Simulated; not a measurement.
# F6NaBiCs2, LDA: a self-consistent calculation at fixed positions

Program: an electronic-structure code (development build), plane waves with its own PAW datasets. The cell is a known structure type with other elements put in, at an estimated volume, with no exact symmetry. It was generated, and needn't be a real material.

## Input

Lengths are in Å, energies in eV and positions fractional. Keys for the starting density, mixing and convergence are left out.

```yaml
crystal:
  lattice:
    - [-0.03500159, 4.60937158, 4.70145091]
    - [4.69889899, -0.09112855, 4.75757787]
    - [4.61564668, 4.58224724, -0.00787726]
  atoms:
    - { symbol: F, position: [0.767956, 0.225562, 0.249637] }
    - { symbol: F, position: [0.235758, 0.747065, 0.249435] }
    - { symbol: F, position: [0.24516, 0.756236, 0.758077] }
    - { symbol: F, position: [0.757366, 0.236132, 0.749999] }
    - { symbol: F, position: [0.223692, 0.250904, 0.768346] }
    - { symbol: F, position: [0.765311, 0.770335, 0.225173] }
    - { symbol: Na, position: [0.501693, 0.500186, 0.501502] }
    - { symbol: Bi, position: [0.006161, 0.001781, 0.995082] }
    - { symbol: Cs, position: [0.249218, 0.250458, 0.256998] }
    - { symbol: Cs, position: [0.751026, 0.753812, 0.749895] }
kpoints:
  mp_grid: { grid: [4, 4, 4], shift: [0.0, 0.5, 0.0] }
magnetization:
  spin_polarized: false
scf:
  occupations: { method: fermi_dirac, width: 0.0112 }
  lower_state_search: "off"
hamiltonian:
  pseudopotentials: { kind: paw }
  xc: lda
basis:
  ecutwfc: 420
```

## Result

- Free energy: -29334.3637 eV per cell, -2933.4364 eV per atom (its zero depends on the PAW datasets)
- Energy extrapolated to zero smearing: -29334.3637 eV per cell
- Valence electrons: 84
- k-points at the start of the run: 32
- Spin: not polarised

Electrons near each atom are the smooth valence density's integral over a sphere (radii in Å: F 0.96, Na 1.40, Bi 1.40, Cs 1.40). The spheres may overlap, only waves up to 11 Å⁻¹ are summed, and the values aren't ionic charges.

| Atom | Electrons |
|---|---|
| F 1 | 6.65 |
| F 2 | 6.65 |
| F 3 | 6.65 |
| F 4 | 6.65 |
| F 5 | 6.66 |
| F 6 | 6.65 |
| Na 7 | 8.26 |
| Bi 8 | 12.69 |
| Cs 9 | 6.66 |
| Cs 10 | 6.66 |

Long-wave Fourier components of the smooth valence density, as its integral over the cell times exp(-iG·r), in electrons:

| h k l | d, Å | Re | Im |
|---|---|---|---|
| 0 1 0 | 5.496 | 6.49 | -0.08 |
| 1 0 0 | 5.410 | 7.40 | -0.32 |
| 0 0 1 | 5.367 | 5.62 | 0.48 |
| 1 1 1 | 5.354 | 5.68 | -0.01 |
| 1 1 0 | 4.733 | 20.7 | 1.11 |
| 0 1 1 | 4.673 | 20.5 | 0.20 |
| 1 0 1 | 4.640 | 20.4 | -0.43 |
| 1 2 1 | 3.342 | 11.4 | 1.07 |
| 0 1 -1 | 3.336 | 11.4 | 1.10 |
| 1 -1 0 | 3.335 | 11.4 | 2.46 |
| 1 0 -1 | 3.309 | 11.5 | -0.19 |
| 2 1 1 | 3.291 | 11.3 | -2.93 |
| 1 1 2 | 3.252 | 10.8 | -0.93 |
| 1 2 0 | 2.871 | -0.57 | -0.01 |

This state isn't known to be the ground state.
